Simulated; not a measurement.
# S2LuRb, PBE: a self-consistent calculation at fixed positions

Program: an electronic-structure code (development build), plane waves with its own PAW datasets. The cell is a known structure type with other elements put in, then strained and with its atoms displaced. It was generated, and needn't be a real material.

## Input

Lengths are in Å, energies in eV and positions fractional. Keys for the starting density, mixing and convergence are left out.

```yaml
crystal:
  lattice:
    - [4.16118, 0.049946, 0.063544]
    - [-2.037335, 3.420488, -0.071724]
    - [0.092288, -2.384909, 7.520242]
  atoms:
    - { symbol: S, position: [0.182754, 0.459854, 0.713883] }
    - { symbol: S, position: [0.762804, 0.519639, 0.269204] }
    - { symbol: Lu, position: [0.469782, 0.941799, 0.510746] }
    - { symbol: Rb, position: [0.964192, 0.933866, 0.988979] }
kpoints:
  mp_grid: { grid: [5, 6, 3], shift: [0.0, 0.0, 0.5] }
magnetization:
  spin_polarized: false
scf:
  occupations: { method: fermi_dirac }
  lower_state_search: "off"
hamiltonian:
  pseudopotentials: { kind: paw }
  xc: pbe
basis:
  ecutwfc: 420
```

## Result

- Free energy: -19810.3531 eV per cell, -4952.5883 eV per atom (its zero depends on the PAW datasets)
- Energy extrapolated to zero smearing: -19810.3531 eV per cell
- Valence electrons: 46
- k-points at the start of the run: 46
- Spin: not polarised

Electrons near each atom are the smooth valence density's integral over a sphere (radii in Å: S 1.32, Lu 1.40, Rb 1.40). The spheres may overlap, only waves up to 11 Å⁻¹ are summed, and the values aren't ionic charges.

| Atom | Electrons |
|---|---|
| S 1 | 5.39 |
| S 2 | 5.29 |
| Lu 3 | 22.66 |
| Rb 4 | 7.53 |

Long-wave Fourier components of the smooth valence density, as its integral over the cell times exp(-iG·r), in electrons:

| h k l | d, Å | Re | Im |
|---|---|---|---|
| 0 0 1 | 7.489 | -17.2 | 1.92 |
| 0 0 2 | 3.745 | 17.3 | -2.57 |
| 1 0 0 | 3.563 | -11.7 | -2.11 |
| 1 -1 0 | 3.458 | -13.7 | 2.27 |
| 0 1 -1 | 3.416 | -12.1 | -6.03 |
| 1 0 -1 | 3.414 | 16.0 | 4.64 |
| 1 -1 1 | 3.398 | 16.3 | -6.02 |
| 0 1 0 | 3.271 | 15.0 | 7.94 |
| 1 0 1 | 3.052 | 26.2 | 4.49 |
| 0 1 -2 | 2.968 | 24.1 | 9.05 |
| 1 -1 -1 | 2.932 | 25.9 | -2.58 |
| 1 -1 2 | 2.826 | -10.0 | 5.31 |
| 1 0 -2 | 2.789 | -11.3 | -4.88 |
| 0 1 1 | 2.703 | -10.7 | -2.91 |

This state isn't known to be the ground state.
